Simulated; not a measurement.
# Br8La2, r2SCAN: a self-consistent calculation at fixed positions

Program: an electronic-structure code (development build), plane waves with its own PAW datasets. The cell is a known structure type with other elements put in, then strained and with its atoms displaced. It was generated, and needn't be a real material.

## Input

Lengths are in Å, energies in eV and positions fractional. Keys for the starting density, mixing and convergence are left out.

```yaml
crystal:
  lattice:
    - [-0.248354, 7.607313, 0.027314]
    - [6.819269, -4.021731, -0.218175]
    - [-0.532453, 3.799201, -6.422524]
  atoms:
    - { symbol: Br, position: [0.178074, 0.212852, 0.839771] }
    - { symbol: Br, position: [0.810625, 0.78838, 0.163842] }
    - { symbol: Br, position: [0.29202, 0.765321, 0.179607] }
    - { symbol: Br, position: [0.717438, 0.236875, 0.809621] }
    - { symbol: Br, position: [0.279026, 0.743876, 0.702747] }
    - { symbol: Br, position: [0.239833, 0.258927, 0.295033] }
    - { symbol: Br, position: [0.715451, 0.255227, 0.304232] }
    - { symbol: Br, position: [0.764337, 0.745321, 0.691221] }
    - { symbol: La, position: [0.28103, 0.991931, 0.992846] }
    - { symbol: La, position: [0.716364, 0.998458, 0.006593] }
kpoints:
  mp_grid: { grid: [3, 3, 3], shift: [0.0, 0.5, 0.0] }
magnetization:
  spin_polarized: false
scf:
  occupations: { method: fermi_dirac }
  lower_state_search: "off"
hamiltonian:
  pseudopotentials: { kind: paw }
  xc: r2scan
basis:
  ecutwfc: 500
```

## Result

- Free energy: -34882.1054 eV per cell, -3488.2105 eV per atom (its zero depends on the PAW datasets)
- Energy extrapolated to zero smearing: -34881.9025 eV per cell
- Valence electrons: 78
- k-points at the start of the run: 14
- Spin: not polarised

Electrons near each atom are the smooth valence density's integral over a sphere (radii in Å: Br 1.40, La 1.40). The spheres may overlap, only waves up to 11 Å⁻¹ are summed, and the values aren't ionic charges.

| Atom | Electrons |
|---|---|
| Br 1 | 6.15 |
| Br 2 | 6.17 |
| Br 3 | 6.35 |
| Br 4 | 6.28 |
| Br 5 | 6.16 |
| Br 6 | 6.05 |
| Br 7 | 6.11 |
| Br 8 | 6.06 |
| La 9 | 8.61 |
| La 10 | 8.62 |

Long-wave Fourier components of the smooth valence density, as its integral over the cell times exp(-iG·r), in electrons:

| h k l | d, Å | Re | Im |
|---|---|---|---|
| 0 1 0 | 6.684 | 20.1 | 0.49 |
| 0 0 1 | 6.446 | 20.2 | 0.06 |
| 1 -1 1 | 6.045 | -3.12 | 0.03 |
| 1 -1 0 | 5.981 | -3.41 | 0.61 |
| 1 0 0 | 5.796 | -2.65 | 0.21 |
| 1 0 1 | 5.707 | -2.16 | -0.17 |
| 0 1 -1 | 4.718 | 17.1 | 0.40 |
| 0 1 1 | 4.565 | 13.6 | 0.45 |
| 1 -2 1 | 3.812 | -1.39 | 0.57 |
| 2 -1 1 | 3.798 | -10.1 | 0.17 |
| 1 -2 0 | 3.755 | -0.98 | 0.18 |
| 1 -1 2 | 3.653 | 0.42 | -0.57 |
| 1 1 0 | 3.619 | -0.77 | -0.18 |
| 1 -1 -1 | 3.611 | -1.02 | 0.84 |

This state isn't known to be the ground state.
